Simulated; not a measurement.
# Br2Tm2O2, PBE: a self-consistent calculation at fixed positions

Program: an electronic-structure code (development build), plane waves with its own PAW datasets. The cell is a known structure type with other elements put in, then strained and with its atoms displaced. It was generated, and needn't be a real material.

## Input

Lengths are in Å, energies in eV and positions fractional. Keys for the starting density, mixing and convergence are left out.

```yaml
crystal:
  lattice:
    - [3.832139, -0.008113, -1.7e-05]
    - [-0.008113, 3.823032, -0.004313]
    - [-3.7e-05, -0.009469, 8.415718]
  atoms:
    - { symbol: Br, position: [0.040135, 0.565612, 0.685855] }
    - { symbol: Br, position: [0.44571, 0.959028, 0.32101] }
    - { symbol: Tm, position: [0.049404, 0.509937, 0.127972] }
    - { symbol: Tm, position: [0.530974, 0.942143, 0.85092] }
    - { symbol: O, position: [0.983841, 0.996367, 0.012056] }
    - { symbol: O, position: [0.450791, 0.455576, 0.99226] }
kpoints:
  mp_grid: { grid: [5, 5, 2], shift: [0.0, 0.0, 0.5] }
magnetization:
  spin_polarized: false
scf:
  occupations: { method: fermi_dirac }
  lower_state_search: "off"
hamiltonian:
  pseudopotentials: { kind: paw }
  xc: pbe
basis:
  ecutwfc: 420
```

## Result

- Free energy: -32532.6074 eV per cell, -5422.1012 eV per atom (its zero depends on the PAW datasets)
- Energy extrapolated to zero smearing: -32532.1958 eV per cell
- Valence electrons: 72
- k-points at the start of the run: 25
- Spin: not polarised

Electrons near each atom are the smooth valence density's integral over a sphere (radii in Å: Br 1.40, Tm 1.40, O 0.95). The spheres may overlap, only waves up to 11 Å⁻¹ are summed, and the values aren't ionic charges.

| Atom | Electrons |
|---|---|
| Br 1 | 6.17 |
| Br 2 | 6.11 |
| Tm 3 | 21.25 |
| Tm 4 | 20.93 |
| O 5 | 5.71 |
| O 6 | 5.76 |

Long-wave Fourier components of the smooth valence density, as its integral over the cell times exp(-iG·r), in electrons:

| h k l | d, Å | Re | Im |
|---|---|---|---|
| 0 0 1 | 8.416 | 34.2 | 1.74 |
| 0 0 2 | 4.208 | -1.51 | -0.80 |
| 1 0 0 | 3.832 | -0.17 | -5.47 |
| 0 1 0 | 3.823 | -0.68 | 8.88 |
| 1 0 -1 | 3.488 | 8.18 | 17.4 |
| 1 0 1 | 3.487 | -4.91 | -21.0 |
| 0 1 -1 | 3.484 | 2.19 | -15.9 |
| 0 1 1 | 3.478 | -6.93 | 20.1 |
| 1 0 -2 | 2.833 | 10.9 | 32.9 |
| 1 0 2 | 2.833 | -3.18 | -34.0 |
| 0 1 -2 | 2.833 | 0.39 | -35.2 |
| 0 1 2 | 2.826 | -7.30 | 27.3 |
| 0 0 3 | 2.805 | -12.4 | -5.83 |
| 1 -1 0 | 2.712 | -23.0 | 11.3 |

This state isn't known to be the ground state.
